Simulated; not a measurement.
# H7Ru2Mg4, PBE: a self-consistent calculation at fixed positions

Program: an electronic-structure code (development build), plane waves with its own PAW datasets. The cell is a crystal's, with a point defect. It was generated, and needn't be a real material.

## Input

Lengths are in Å, energies in eV and positions fractional. Keys for the starting density, mixing and convergence are left out.

```yaml
crystal:
  lattice:
    - [3.313286, 4.137955, 0.023689]
    - [3.387909, -4.200105, 0.046862]
    - [-0.048579, 0.01329, -4.833889]
  atoms:
    - { symbol: H, position: [0.739183, 0.269868, 0.006765] }
    - { symbol: H, position: [0.708541, 0.280589, 0.494514] }
    - { symbol: H, position: [0.282087, 0.714718, 0.981026] }
    - { symbol: Ru, position: [0.122997, 0.862553, 0.763996] }
    - { symbol: Ru, position: [0.870256, 0.147254, 0.266453] }
    - { symbol: H, position: [0.882095, 0.645816, 0.754653] }
    - { symbol: H, position: [0.126217, 0.333812, 0.245168] }
    - { symbol: H, position: [0.648087, 0.868486, 0.242503] }
    - { symbol: H, position: [0.325431, 0.103344, 0.755483] }
    - { symbol: Mg, position: [0.644051, 0.934393, 0.755796] }
    - { symbol: Mg, position: [0.350349, 0.062506, 0.243972] }
    - { symbol: Mg, position: [0.920484, 0.633471, 0.229854] }
    - { symbol: Mg, position: [0.075431, 0.346151, 0.747465] }
kpoints:
  mp_grid: { grid: [4, 4, 4], shift: [0.0, 0.5, 0.0] }
magnetization:
  spin_polarized: false
scf:
  occupations: { method: fermi_dirac }
  lower_state_search: "off"
hamiltonian:
  pseudopotentials: { kind: paw }
  xc: pbe
basis:
  ecutwfc: 420
```

## Result

- Free energy: -19566.0631 eV per cell, -1505.0818 eV per atom (its zero depends on the PAW datasets)
- Energy extrapolated to zero smearing: -19566.0310 eV per cell
- Valence electrons: 79
- k-points at the start of the run: 32
- Spin: not polarised

Electrons near each atom are the smooth valence density's integral over a sphere (radii in Å: H 0.66, Ru 1.40, Mg 1.40). The spheres may overlap, only waves up to 11 Å⁻¹ are summed, and the values aren't ionic charges.

| Atom | Electrons |
|---|---|
| H 1 | 0.72 |
| H 2 | 0.71 |
| H 3 | 0.71 |
| Ru 4 | 15.82 |
| Ru 5 | 15.83 |
| H 6 | 0.79 |
| H 7 | 0.81 |
| H 8 | 0.70 |
| H 9 | 0.82 |
| Mg 10 | 9.15 |
| Mg 11 | 9.15 |
| Mg 12 | 9.13 |
| Mg 13 | 9.17 |

Long-wave Fourier components of the smooth valence density, as its integral over the cell times exp(-iG·r), in electrons:

| h k l | d, Å | Re | Im |
|---|---|---|---|
| 0 1 0 | 5.269 | 22.1 | -1.83 |
| 1 0 0 | 5.176 | 23.7 | 1.12 |
| 0 0 1 | 4.833 | 2.31 | 0.19 |
| 1 -1 0 | 4.168 | -11.6 | -0.27 |
| 0 1 -1 | 3.597 | 11.7 | 2.01 |
| 1 0 -1 | 3.555 | -10.8 | -2.16 |
| 0 1 1 | 3.528 | -11.9 | 4.48 |
| 1 0 1 | 3.511 | 11.3 | -1.33 |
| 1 1 0 | 3.350 | -5.95 | -1.94 |
| 1 -1 1 | 3.165 | -6.40 | -1.00 |
| 1 -1 -1 | 3.148 | 4.58 | -4.06 |
| 1 1 -1 | 2.780 | 2.31 | 0.16 |
| 1 1 1 | 2.727 | -3.67 | 0.72 |
| 0 2 0 | 2.635 | 0.47 | 0.08 |

This state isn't known to be the ground state.
